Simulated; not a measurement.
# Pb2Sb2O4Cl2, r2SCAN0: a self-consistent calculation at fixed positions

Program: an electronic-structure code (development build), plane waves with its own PAW datasets. The cell is strained, with displaced atoms. It was generated, and needn't be a real material.

## Input

Lengths are in Å, energies in eV and positions fractional. Keys for the starting density, mixing and convergence are left out.

```yaml
crystal:
  lattice:
    - [5.406951, -0.130723, 0.00782]
    - [2.846318, -6.140792, -0.095199]
    - [-0.007603, -0.088191, -5.297598]
  atoms:
    - { symbol: Pb, position: [0.380855, 0.246088, 0.739803] }
    - { symbol: Pb, position: [0.602855, 0.764569, 0.262355] }
    - { symbol: Sb, position: [0.057969, 0.859374, 0.754916] }
    - { symbol: Sb, position: [0.900229, 0.14806, 0.283229] }
    - { symbol: O, position: [0.199851, 0.016291, 0.983755] }
    - { symbol: O, position: [0.798746, 0.985526, 0.499805] }
    - { symbol: O, position: [0.785317, 0.984059, 0.995884] }
    - { symbol: O, position: [0.220036, 0.007042, 0.47987] }
    - { symbol: Cl, position: [0.752652, 0.503117, 0.755025] }
    - { symbol: Cl, position: [0.253375, 0.47535, 0.26159] }
kpoints:
  mp_grid: { grid: [3, 2, 2], shift: [0, 0, 0] }
magnetization:
  spin_polarized: false
scf:
  occupations: { method: fermi_dirac, width: 0.0276 }
hamiltonian:
  pseudopotentials: { kind: paw }
  xc: r2scan0
basis:
  ecutwfc: 500
```

## Result

The hybrid ran on the mesh above. Its free energy and density were then corrected to a 4×3×4 mesh, by adding the change that an r2SCAN run showed between the two meshes.

- Free energy: -41275.2179 eV per cell, -4127.5218 eV per atom (its zero depends on the PAW datasets)
- Valence electrons: 96
- k-points at the start of the run: 8
- Spin: not polarised

Electrons near each atom are the smooth valence density's integral over a sphere (radii in Å: Pb 1.40, Sb 1.40, O 0.95, Cl 1.28). The spheres may overlap, only waves up to 11 Å⁻¹ are summed, and the values aren't ionic charges.

| Atom | Electrons |
|---|---|
| Pb 1 | 11.80 |
| Pb 2 | 11.81 |
| Sb 3 | 13.97 |
| Sb 4 | 13.88 |
| O 5 | 5.79 |
| O 6 | 6.06 |
| O 7 | 5.88 |
| O 8 | 5.90 |
| Cl 9 | 6.25 |
| Cl 10 | 6.26 |

Long-wave Fourier components of the smooth valence density, as its integral over the cell times exp(-iG·r), in electrons:

| h k l | d, Å | Re | Im |
|---|---|---|---|
| 0 1 0 | 6.068 | 27.3 | -0.95 |
| 0 0 1 | 5.295 | -3.78 | 0.30 |
| 1 1 0 | 5.025 | 9.81 | 1.98 |
| 1 0 0 | 4.850 | 9.80 | 1.76 |
| 0 1 1 | 4.057 | 0.31 | 1.54 |
| 0 1 -1 | 3.926 | -2.01 | 1.82 |
| 1 1 1 | 3.663 | -13.3 | 0.12 |
| 1 1 -1 | 3.627 | 11.4 | 0.95 |
| 1 0 -1 | 3.607 | -11.9 | -2.82 |
| 1 0 1 | 3.547 | 11.4 | 1.59 |
| 1 2 0 | 3.315 | 18.7 | 0.34 |
| 1 -1 0 | 3.166 | 19.0 | 1.01 |
| 0 2 0 | 3.034 | 5.57 | 2.55 |
| 1 2 1 | 2.841 | -34.7 | 0.37 |

This state isn't known to be the ground state.
